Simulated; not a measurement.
# Li4C2O6, a composed functional: a self-consistent calculation at fixed positions

Program: an electronic-structure code (development build), plane waves with its own PAW datasets. The cell is strained, with displaced atoms. It was generated, and needn't be a real material.

## Input

Lengths are in Å, energies in eV and positions fractional. Keys for the starting density, mixing and convergence are left out.

```yaml
crystal:
  lattice:
    - [4.02666, 2.40223, 0.056322]
    - [4.185805, -2.669501, 0.029185]
    - [2.483158, -0.113374, -5.901982]
  atoms:
    - { symbol: Li, position: [0.62201, 0.774446, 0.164604] }
    - { symbol: Li, position: [0.257872, 0.374705, 0.322336] }
    - { symbol: Li, position: [0.374909, 0.245388, 0.823921] }
    - { symbol: Li, position: [0.751859, 0.64796, 0.662588] }
    - { symbol: C, position: [0.067294, 0.926092, 0.745437] }
    - { symbol: C, position: [0.924195, 0.084945, 0.245898] }
    - { symbol: O, position: [0.318677, 0.676844, 0.739251] }
    - { symbol: O, position: [0.667235, 0.33624, 0.253454] }
    - { symbol: O, position: [0.09359, 0.206815, 0.671264] }
    - { symbol: O, position: [0.771548, 0.915553, 0.812445] }
    - { symbol: O, position: [0.913236, 0.801295, 0.319362] }
    - { symbol: O, position: [0.182512, 0.084247, 0.194479] }
kpoints:
  mp_grid: { grid: [5, 4, 3], shift: [0.0, 0.0, 0.0] }
magnetization:
  spin_polarized: false
scf:
  occupations: { method: fermi_dirac }
  lower_state_search: "off"
hamiltonian:
  pseudopotentials: { kind: paw }
  xc:
    exchange: { pbe: { weight: 1.0, kappa: 0.534, mu: 0.2786 } }
    correlation: lda
basis:
  ecutwfc: 420
```

## Result

- Free energy: -4817.4531 eV per cell, -401.4544 eV per atom (its zero depends on the PAW datasets)
- Energy extrapolated to zero smearing: -4817.4531 eV per cell
- Valence electrons: 56
- k-points at the start of the run: 31
- Spin: not polarised

Electrons near each atom are the smooth valence density's integral over a sphere (radii in Å: Li 1.40, C 1.06, O 0.95). The spheres may overlap, only waves up to 11 Å⁻¹ are summed, and the values aren't ionic charges.

| Atom | Electrons |
|---|---|
| Li 1 | 3.38 |
| Li 2 | 3.66 |
| Li 3 | 3.56 |
| Li 4 | 3.53 |
| C 5 | 5.53 |
| C 6 | 6.36 |
| O 7 | 6.00 |
| O 8 | 6.00 |
| O 9 | 5.88 |
| O 10 | 5.94 |
| O 11 | 5.93 |
| O 12 | 6.23 |

Long-wave Fourier components of the smooth valence density, as its integral over the cell times exp(-iG·r), in electrons:

| h k l | d, Å | Re | Im |
|---|---|---|---|
| 0 0 1 | 5.927 | -1.56 | -0.32 |
| 0 1 0 | 4.324 | 9.37 | 0.17 |
| 1 0 0 | 4.111 | 8.35 | 0.19 |
| 1 1 1 | 3.944 | -0.92 | -1.67 |
| 0 1 1 | 3.940 | -2.99 | 0.20 |
| 1 1 0 | 3.797 | 3.49 | 0.27 |
| 1 0 1 | 3.736 | 1.87 | -0.27 |
| 0 1 -1 | 3.170 | 9.00 | -0.14 |
| 1 0 -1 | 3.106 | -8.87 | 1.61 |
| 0 0 2 | 2.964 | -29.0 | -0.98 |
| 1 1 2 | 2.934 | -23.6 | -1.12 |
| 1 1 -1 | 2.759 | 0.47 | 1.72 |
| 0 1 2 | 2.749 | -8.43 | 0.17 |
| 1 0 2 | 2.663 | -8.39 | -0.48 |

This state isn't known to be the ground state.
